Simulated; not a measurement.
# ErHo2F6, a composed functional: a self-consistent calculation at fixed positions

Program: an electronic-structure code (development build), plane waves with its own PAW datasets. The cell is a known structure type with other elements put in, then strained and with its atoms displaced. It was generated, and needn't be a real material.

## Input

Lengths are in Å, energies in eV and positions fractional. Keys for the starting density, mixing and convergence are left out.

```yaml
crystal:
  lattice:
    - [2.768394, 4.689868, 0.040879]
    - [-2.77834, 4.69561, -0.010529]
    - [0.047999, 0.016361, 4.945594]
  atoms:
    - { symbol: Er, position: [0.956333, 0.025942, 0.004937] }
    - { symbol: Ho, position: [0.313765, 0.341196, 0.492428] }
    - { symbol: Ho, position: [0.659289, 0.678217, 0.518137] }
    - { symbol: F, position: [0.008946, 0.337626, 0.293942] }
    - { symbol: F, position: [0.690484, 0.97953, 0.248172] }
    - { symbol: F, position: [0.303617, 0.708239, 0.296535] }
    - { symbol: F, position: [0.661206, 0.318002, 0.755842] }
    - { symbol: F, position: [0.343011, 0.008725, 0.733095] }
    - { symbol: F, position: [0.036733, 0.622622, 0.725611] }
kpoints:
  mp_grid: { grid: [4, 4, 4], shift: [0.0, 0.5, 0.5] }
magnetization:
  spin_polarized: false
scf:
  occupations: { method: fermi_dirac }
  lower_state_search: "off"
hamiltonian:
  pseudopotentials: { kind: paw }
  xc: { exchange: rpw86, correlation: vwn5 }
basis:
  ecutwfc: 420
```

## Result

- Free energy: -40117.5515 eV per cell, -4457.5057 eV per atom (its zero depends on the PAW datasets)
- Energy extrapolated to zero smearing: -40116.8512 eV per cell
- Valence electrons: 106
- k-points at the start of the run: 32
- Spin: not polarised

Electrons near each atom are the smooth valence density's integral over a sphere (radii in Å: Er 1.40, Ho 1.40, F 0.96). The spheres may overlap, only waves up to 11 Å⁻¹ are summed, and the values aren't ionic charges.

| Atom | Electrons |
|---|---|
| Er 1 | 20.41 |
| Ho 2 | 19.82 |
| Ho 3 | 19.46 |
| F 4 | 6.87 |
| F 5 | 6.85 |
| F 6 | 6.80 |
| F 7 | 6.82 |
| F 8 | 6.84 |
| F 9 | 6.87 |

Long-wave Fourier components of the smooth valence density, as its integral over the cell times exp(-iG·r), in electrons:

| h k l | d, Å | Re | Im |
|---|---|---|---|
| 0 0 1 | 4.945 | -21.3 | 0.97 |
| 0 1 0 | 4.779 | 1.61 | -2.10 |
| 1 0 0 | 4.770 | 2.71 | 1.71 |
| 1 1 0 | 4.693 | -1.81 | 2.53 |
| 1 0 1 | 3.467 | 26.6 | 4.79 |
| 0 1 -1 | 3.459 | 30.8 | -1.45 |
| 1 1 1 | 3.415 | 33.3 | 1.99 |
| 0 1 1 | 3.414 | 32.2 | -7.41 |
| 1 0 -1 | 3.400 | 28.2 | 11.6 |
| 1 1 -1 | 3.393 | 30.7 | 4.66 |
| 1 -1 0 | 2.773 | 20.1 | 10.7 |
| 1 2 0 | 2.727 | 27.4 | -1.68 |
| 2 1 0 | 2.722 | 22.7 | 8.83 |
| 0 0 2 | 2.472 | 8.73 | 0.70 |

This state isn't known to be the ground state.
